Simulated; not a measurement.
# TiMn3N, r2SCAN0: a self-consistent calculation at fixed positions

Program: an electronic-structure code (development build), plane waves with its own PAW datasets. The cell is a known structure type with other elements put in, at an estimated volume. It was generated, and needn't be a real material.

## Input

Lengths are in Å, energies in eV and positions fractional. Keys for the starting density, mixing and convergence are left out.

```yaml
crystal:
  lattice:
    - [3.81539, 0.0, 0.0]
    - [0.0, 3.81539, 0.0]
    - [0.0, 0.0, 3.81539]
  atoms:
    - { symbol: Ti, position: [0.0, 0.0, 0.0], spin: 1.0 }
    - { symbol: Mn, position: [0.0, 0.5, 0.5], spin: 4.5 }
    - { symbol: Mn, position: [0.5, 0.0, 0.5], spin: 4.5 }
    - { symbol: Mn, position: [0.5, 0.5, 0.0], spin: 4.5 }
    - { symbol: "N", position: [0.5, 0.5, 0.5] }
kpoints:
  mp_grid: { grid: [5, 5, 5], shift: [0, 0, 0] }
magnetization:
  spin_polarized: true
scf:
  occupations: { method: fermi_dirac }
hamiltonian:
  pseudopotentials: { kind: paw }
  xc: r2scan0
basis:
  ecutwfc: 500
```

## Result

- Free energy: -14595.8170 eV per cell, -2919.1634 eV per atom (its zero depends on the PAW datasets)
- Energy extrapolated to zero smearing: -14595.8079 eV per cell
- Valence electrons: 62
- k-points at the start of the run: 10
- Spin: collinear
- Total spin moment of the cell: about 8.0 μB

Electrons near each atom are the smooth valence density's integral over a sphere (radii in Å: Ti 1.40, Mn 1.40, N 1.02). The spheres may overlap, only waves up to 11 Å⁻¹ are summed, and the values aren't ionic charges. The spin moments are the program's own, from other spheres that don't overlap.

| Atom | Electrons | Spin moment, μB |
|---|---|---|
| Ti 1 | 11.20 | -1.68 |
| Mn 2 | 15.27 | 3.14 |
| Mn 3 | 15.27 | 3.14 |
| Mn 4 | 15.27 | 3.14 |
| N 5 | 5.42 | -0.10 |

Long-wave Fourier components of the smooth valence density, as its integral over the cell times exp(-iG·r), in electrons:

| h k l | d, Å | Re | Im |
|---|---|---|---|
| 0 0 1 | 3.815 | -7.02 | 0.00 |
| 0 1 0 | 3.815 | -7.02 | 0.00 |
| 1 0 0 | 3.815 | -7.02 | 0.00 |
| 0 1 1 | 2.698 | 0.04 | 0.00 |
| 0 1 -1 | 2.698 | 0.04 | 0.00 |
| 1 0 1 | 2.698 | 0.04 | 0.00 |
| 1 0 -1 | 2.698 | 0.04 | 0.00 |
| 1 1 0 | 2.698 | 0.04 | 0.00 |
| 1 -1 0 | 2.698 | 0.04 | 0.00 |
| 1 1 1 | 2.203 | 27.6 | 0.00 |
| 1 1 -1 | 2.203 | 27.6 | 0.00 |
| 1 -1 1 | 2.203 | 27.6 | 0.00 |
| 1 -1 -1 | 2.203 | 27.6 | 0.00 |
| 0 0 2 | 1.908 | 27.9 | 0.00 |

This state isn't known to be the ground state. A hybrid can settle in a wrong state on a partly filled d or f shell, so these values are doubtful.
